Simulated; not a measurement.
# BaB2S5Cu, PBE with on-site exact exchange: a self-consistent calculation at fixed positions

Program: an electronic-structure code (development build), plane waves with its own PAW datasets. The cell is a known structure type with other elements put in, at an estimated volume. It was generated, and needn't be a real material.

## Input

Lengths are in Å, energies in eV and positions fractional. Keys for the starting density, mixing and convergence are left out.

```yaml
crystal:
  lattice:
    - [3.86645647, 5.46431451, 0.0]
    - [3.86645647, -5.46431451, 0.0]
    - [0.50646098, 0.0, -4.70797936]
  atoms:
    - { symbol: Ba, position: [0.0, 0.0, 0.0] }
    - { symbol: B, position: [0.4879, 0.8705, 0.6] }
    - { symbol: B, position: [0.1295, 0.5121, 0.4] }
    - { symbol: S, position: [0.238, 0.762, 0.5] }
    - { symbol: S, position: [0.5411, 0.0853, 0.757] }
    - { symbol: S, position: [0.9147, 0.4589, 0.243] }
    - { symbol: S, position: [0.6666, 0.7608, 0.535] }
    - { symbol: S, position: [0.2392, 0.3334, 0.465] }
    - { symbol: Cu, position: [0.5898, 0.4102, 0.5] }
kpoints:
  mp_grid: { grid: [3, 3, 4], shift: [0.5, 0.5, 0.0] }
magnetization:
  spin_polarized: true
scf:
  occupations: { method: fermi_dirac, width: 0.1279 }
hamiltonian:
  pseudopotentials: { kind: paw }
  xc: pbe
  hubbard:
    projectors: all-electron-ortho-atomic
    sites: [{ species: Cu, l: d, exx: { coeff: 0.11 } }]
basis:
  ecutwfc: 420
```

## Result

- Free energy: -17395.5570 eV per cell, -1932.8397 eV per atom (its zero depends on the PAW datasets)
- Energy extrapolated to zero smearing: -17395.4758 eV per cell
- Valence electrons: 65
- k-points at the start of the run: 14
- Spin: collinear, with every site's spin moment under 0.01 μB

Electrons near each atom are the smooth valence density's integral over a sphere (radii in Å: Ba 1.40, B 1.15, S 1.32, Cu 1.40). The spheres may overlap, only waves up to 11 Å⁻¹ are summed, and the values aren't ionic charges.

| Atom | Electrons |
|---|---|
| Ba 1 | 7.30 |
| B 2 | 4.26 |
| B 3 | 4.26 |
| S 4 | 5.99 |
| S 5 | 5.75 |
| S 6 | 5.75 |
| S 7 | 5.77 |
| S 8 | 5.77 |
| Cu 9 | 18.71 |

Eigenvalues of the Hubbard occupation matrices (spin up; spin down):

- Cu 9 3d: 0.87 0.99 0.99 0.99 0.99; 0.87 0.99 0.99 0.99 0.99

Long-wave Fourier components of the smooth valence density, as its integral over the cell times exp(-iG·r), in electrons:

| h k l | d, Å | Re | Im |
|---|---|---|---|
| 0 1 0 | 6.288 | -10.6 | -5.69 |
| 1 0 0 | 6.288 | -10.6 | 5.69 |
| 1 -1 0 | 5.464 | 4.82 | -10.5 |
| 0 0 1 | 4.708 | -26.6 | 0.00 |
| 0 1 1 | 3.938 | 19.0 | 12.2 |
| 1 0 1 | 3.938 | 19.0 | -12.2 |
| 1 1 0 | 3.844 | 10.4 | 0.00 |
| 0 1 -1 | 3.620 | 20.5 | -5.21 |
| 1 0 -1 | 3.620 | 20.5 | 5.21 |
| 1 -1 1 | 3.567 | -2.66 | 8.91 |
| 1 -1 -1 | 3.567 | -2.66 | 8.91 |
| 1 -2 0 | 3.292 | 6.30 | 15.2 |
| 2 -1 0 | 3.292 | 6.30 | 15.2 |
| 1 1 1 | 3.147 | -9.94 | 0.00 |

This state isn't known to be the ground state.
